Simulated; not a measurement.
# Cl8Th2, r2SCAN: a self-consistent calculation at fixed positions

Program: an electronic-structure code (development build), plane waves with its own PAW datasets. The cell is strained, with displaced atoms. It was generated, and needn't be a real material.

## Input

Lengths are in Å, energies in eV and positions fractional. Keys for the starting density, mixing and convergence are left out.

```yaml
crystal:
  lattice:
    - [-4.195044, 4.107892, 3.819672]
    - [4.235696, -4.005094, 3.749027]
    - [4.487875, 4.297925, -3.702816]
  atoms:
    - { symbol: Cl, position: [0.361789, 0.807944, 0.567514] }
    - { symbol: Cl, position: [0.805778, 0.74092, 0.449984] }
    - { symbol: Cl, position: [0.73971, 0.79836, 0.938644] }
    - { symbol: Cl, position: [0.801235, 0.360559, 0.053605] }
    - { symbol: Cl, position: [0.63722, 0.195889, 0.418964] }
    - { symbol: Cl, position: [0.205909, 0.640247, 0.941763] }
    - { symbol: Cl, position: [0.271345, 0.200139, 0.058314] }
    - { symbol: Cl, position: [0.211857, 0.27665, 0.565913] }
    - { symbol: Th, position: [0.866995, 0.125279, 0.749188] }
    - { symbol: Th, position: [0.132579, 0.871374, 0.245587] }
kpoints:
  mp_grid: { grid: [3, 3, 3], shift: [0.5, 0.5, 0.5] }
magnetization:
  spin_polarized: false
scf:
  occupations: { method: fermi_dirac }
  lower_state_search: "off"
hamiltonian:
  pseudopotentials: { kind: paw }
  xc: r2scan
basis:
  ecutwfc: 500
```

## Result

- Free energy: -35182.0884 eV per cell, -3518.2088 eV per atom (its zero depends on the PAW datasets)
- Energy extrapolated to zero smearing: -35182.0884 eV per cell
- Valence electrons: 80
- k-points at the start of the run: 14
- Spin: not polarised

Electrons near each atom are the smooth valence density's integral over a sphere (radii in Å: Cl 1.28, Th 1.40). The spheres may overlap, only waves up to 11 Å⁻¹ are summed, and the values aren't ionic charges.

| Atom | Electrons |
|---|---|
| Cl 1 | 6.29 |
| Cl 2 | 6.24 |
| Cl 3 | 6.27 |
| Cl 4 | 6.27 |
| Cl 5 | 6.27 |
| Cl 6 | 6.26 |
| Cl 7 | 6.26 |
| Cl 8 | 6.22 |
| Th 9 | 8.37 |
| Th 10 | 8.38 |

Long-wave Fourier components of the smooth valence density, as its integral over the cell times exp(-iG·r), in electrons:

| h k l | d, Å | Re | Im |
|---|---|---|---|
| 0 0 1 | 6.258 | 0.68 | 0.38 |
| 1 -1 0 | 5.846 | -1.24 | -0.37 |
| 0 1 0 | 5.738 | 10.3 | 0.14 |
| 1 0 0 | 5.695 | 9.08 | -0.27 |
| 1 0 -1 | 5.685 | 10.4 | -0.40 |
| 0 1 -1 | 5.545 | -9.46 | 0.07 |
| 1 -1 -1 | 4.354 | 18.1 | -1.23 |
| 1 -1 1 | 4.194 | -18.2 | 0.65 |
| 1 1 -1 | 3.783 | 0.53 | -0.08 |
| 0 1 1 | 3.551 | -3.13 | -0.48 |
| 1 0 1 | 3.497 | 2.52 | 0.24 |
| 1 0 -2 | 3.490 | 4.62 | 0.28 |
| 0 1 -2 | 3.415 | 0.85 | 0.69 |
| 2 -1 -1 | 3.373 | -3.57 | -0.12 |

This state isn't known to be the ground state.
